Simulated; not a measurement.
# Fe2Se2, a composed functional: a self-consistent calculation at fixed positions

Program: an electronic-structure code (development build), plane waves with its own PAW datasets. The cell is a known structure type with other elements put in, at an estimated volume. It was generated, and needn't be a real material.

## Input

Lengths are in Å, energies in eV and positions fractional. Keys for the starting density, mixing and convergence are left out.

```yaml
crystal:
  lattice:
    - [3.598093, 0.0, 0.0]
    - [-1.799046, 3.116043, 0.0]
    - [0.0, 0.0, 5.350743]
  atoms:
    - { symbol: Fe, position: [0.0, 0.0, 0.0] }
    - { symbol: Fe, position: [0.0, 0.0, 0.5] }
    - { symbol: Se, position: [0.33333, 0.66667, 0.25] }
    - { symbol: Se, position: [0.66666, 0.33333, 0.75] }
kpoints:
  mp_grid: { grid: [4, 4, 2], shift: [0, 0, 0] }
magnetization:
  spin_polarized: false
scf:
  occupations: { method: gaussian, width: 0.0121 }
hamiltonian:
  pseudopotentials: { kind: paw }
  xc: { exchange: pbesol, correlation: pbesol, exx: { coeff: 0.292 } }
basis:
  ecutwfc: 420
```

## Result

The hybrid ran on the mesh above. Its free energy and density were then corrected to a 6×6×4 mesh, by adding the change that a PBEsol run showed between the two meshes.

- Free energy: -19796.8892 eV per cell, -4949.2223 eV per atom (its zero depends on the PAW datasets)
- Valence electrons: 64
- k-points at the start of the run: 8
- Spin: not polarised

Electrons near each atom are the smooth valence density's integral over a sphere (radii in Å: Fe 1.40, Se 1.40). The spheres may overlap, only waves up to 11 Å⁻¹ are summed, and the values aren't ionic charges.

| Atom | Electrons |
|---|---|
| Fe 1 | 15.86 |
| Fe 2 | 15.86 |
| Se 3 | 15.36 |
| Se 4 | 15.36 |

Long-wave Fourier components of the smooth valence density, as its integral over the cell times exp(-iG·r), in electrons:

| h k l | d, Å | Re | Im |
|---|---|---|---|
| 0 1 0 | 3.116 | 12.2 | 0.00 |
| 1 0 0 | 3.116 | 12.2 | 0.00 |
| 1 -1 0 | 3.116 | 12.2 | 0.00 |
| 0 1 1 | 2.693 | 17.5 | 0.00 |
| 0 1 -1 | 2.693 | -17.5 | 0.00 |
| 1 0 1 | 2.693 | -17.5 | 0.00 |
| 1 0 -1 | 2.693 | 17.5 | 0.00 |
| 1 -1 1 | 2.693 | 17.5 | 0.00 |
| 1 -1 -1 | 2.693 | -17.5 | 0.00 |
| 0 0 2 | 2.675 | 1.30 | 0.00 |
| 0 1 2 | 2.030 | 24.9 | 0.00 |
| 0 1 -2 | 2.030 | 24.9 | 0.00 |
| 1 0 2 | 2.030 | 24.9 | 0.00 |
| 1 0 -2 | 2.030 | 24.9 | 0.00 |

This state isn't known to be the ground state.
